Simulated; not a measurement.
# Ba4Sb2, LDA: a self-consistent calculation at fixed positions

Program: an electronic-structure code (development build), plane waves with its own PAW datasets. The cell is a known structure type with other elements put in, at an estimated volume. It was generated, and needn't be a real material.

## Input

Lengths are in Å, energies in eV and positions fractional. Keys for the starting density, mixing and convergence are left out.

```yaml
crystal:
  lattice:
    - [0.0, 5.186572, 0.0]
    - [5.186572, 0.0, 0.0]
    - [2.593286, 2.593286, -8.775721]
  atoms:
    - { symbol: Ba, position: [0.5, 0.0, 0.0] }
    - { symbol: Ba, position: [0.0, 0.5, 0.0] }
    - { symbol: Ba, position: [0.325, 0.325, 0.35] }
    - { symbol: Ba, position: [0.675, 0.675, 0.65] }
    - { symbol: Sb, position: [0.136, 0.136, 0.728] }
    - { symbol: Sb, position: [0.864, 0.864, 0.272] }
kpoints:
  mp_grid: { grid: [4, 4, 2], shift: [0.0, 0.0, 0.5] }
magnetization:
  spin_polarized: false
scf:
  occupations: { method: fermi_dirac }
  lower_state_search: "off"
hamiltonian:
  pseudopotentials: { kind: paw }
  xc: lda
basis:
  ecutwfc: 420
```

## Result

- Free energy: -35795.4677 eV per cell, -5965.9113 eV per atom (its zero depends on the PAW datasets)
- Energy extrapolated to zero smearing: -35795.4005 eV per cell
- Valence electrons: 70
- k-points at the start of the run: 10
- Spin: not polarised

Electrons near each atom are the smooth valence density's integral over a sphere (radii in Å: Ba 1.40, Sb 1.40). The spheres may overlap, only waves up to 11 Å⁻¹ are summed, and the values aren't ionic charges.

| Atom | Electrons |
|---|---|
| Ba 1 | 7.43 |
| Ba 2 | 7.43 |
| Ba 3 | 7.36 |
| Ba 4 | 7.36 |
| Sb 5 | 13.22 |
| Sb 6 | 13.22 |

Long-wave Fourier components of the smooth valence density, as its integral over the cell times exp(-iG·r), in electrons:

| h k l | d, Å | Re | Im |
|---|---|---|---|
| 0 0 1 | 8.776 | 3.28 | 0.00 |
| 0 1 0 | 4.974 | 10.3 | 0.00 |
| 0 1 1 | 4.974 | 10.3 | 0.00 |
| 1 0 0 | 4.974 | 10.3 | 0.00 |
| 1 0 1 | 4.974 | 10.3 | 0.00 |
| 0 0 2 | 4.388 | -14.3 | 0.00 |
| 0 1 2 | 3.881 | -8.32 | 0.00 |
| 0 1 -1 | 3.881 | -8.32 | 0.00 |
| 1 0 2 | 3.881 | -8.32 | 0.00 |
| 1 0 -1 | 3.881 | -8.32 | 0.00 |
| 1 1 1 | 3.667 | 20.9 | 0.00 |
| 1 -1 0 | 3.667 | 20.9 | 0.00 |
| 1 1 0 | 3.384 | -15.8 | 0.00 |
| 1 1 2 | 3.384 | -15.8 | 0.00 |

This state isn't known to be the ground state.
